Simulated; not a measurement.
# Hg2O2Be2Li2P2, a composed functional: a self-consistent calculation at fixed positions

Program: an electronic-structure code (development build), plane waves with its own PAW datasets. The cell is a stack of two films. It was generated, and needn't be a real material.

## Input

Lengths are in Å, energies in eV and positions fractional. Keys for the starting density, mixing and convergence are left out.

```yaml
crystal:
  lattice:
    - [5.832349, -0.193611, 0.054969]
    - [0.146688, -3.438848, 0.101313]
    - [0.069998, -0.217321, 7.590173]
  atoms:
    - { symbol: Hg, position: [0.673264, 0.935042, 0.069723] }
    - { symbol: Hg, position: [0.186745, 0.690401, 0.261534] }
    - { symbol: O, position: [0.883111, 0.45033, 0.186963] }
    - { symbol: O, position: [0.47315, 0.931349, 0.316381] }
    - { symbol: Be, position: [0.8394, 0.694547, 0.810248] }
    - { symbol: Be, position: [0.843896, 0.195252, 0.564254] }
    - { symbol: Li, position: [0.498126, 0.702151, 0.556975] }
    - { symbol: Li, position: [0.183094, 0.180983, 0.808593] }
    - { symbol: P, position: [0.058805, 0.7098, 0.554507] }
    - { symbol: P, position: [0.617495, 0.185363, 0.809528] }
kpoints:
  mp_grid: { grid: [3, 5, 3], shift: [0.0, 0.5, 0.0] }
magnetization:
  spin_polarized: false
scf:
  occupations: { method: gaussian, width: 0.1257 }
  lower_state_search: "off"
hamiltonian:
  pseudopotentials: { kind: paw }
  xc: { exchange: pbe, correlation: pbe }
basis:
  ecutwfc: 420
```

## Result

- Free energy: -30863.8087 eV per cell, -3086.3809 eV per atom (its zero depends on the PAW datasets)
- Energy extrapolated to zero smearing: -30863.8087 eV per cell
- Valence electrons: 72
- k-points at the start of the run: 23
- Spin: not polarised

Electrons near each atom are the smooth valence density's integral over a sphere (radii in Å: Hg 1.40, O 0.95, Be 1.31, Li 1.40, P 1.39). The spheres may overlap, only waves up to 11 Å⁻¹ are summed, and the values aren't ionic charges.

| Atom | Electrons |
|---|---|
| Hg 1 | 18.93 |
| Hg 2 | 18.85 |
| O 3 | 5.54 |
| O 4 | 5.61 |
| Be 5 | 2.24 |
| Be 6 | 2.07 |
| Li 7 | 3.00 |
| Li 8 | 2.66 |
| P 9 | 4.88 |
| P 10 | 5.20 |

Long-wave Fourier components of the smooth valence density, as its integral over the cell times exp(-iG·r), in electrons:

| h k l | d, Å | Re | Im |
|---|---|---|---|
| 0 0 1 | 7.580 | 10.2 | -25.7 |
| 1 0 0 | 5.818 | -1.88 | 3.49 |
| 1 0 1 | 4.650 | -12.7 | 14.4 |
| 1 0 -1 | 4.582 | 1.98 | 18.7 |
| 0 0 2 | 3.790 | -12.1 | -8.87 |
| 0 1 0 | 3.428 | 7.95 | 19.0 |
| 1 0 2 | 3.198 | 5.42 | 16.0 |
| 0 1 1 | 3.192 | 25.6 | -0.82 |
| 1 0 -2 | 3.154 | -20.5 | 18.3 |
| 0 1 -1 | 3.058 | -7.11 | -2.60 |
| 1 1 0 | 3.055 | -6.66 | 10.8 |
| 2 0 0 | 2.909 | -9.11 | -15.9 |
| 1 1 1 | 2.893 | -4.33 | 6.16 |
| 1 -1 0 | 2.861 | -20.9 | 10.8 |

This state isn't known to be the ground state.
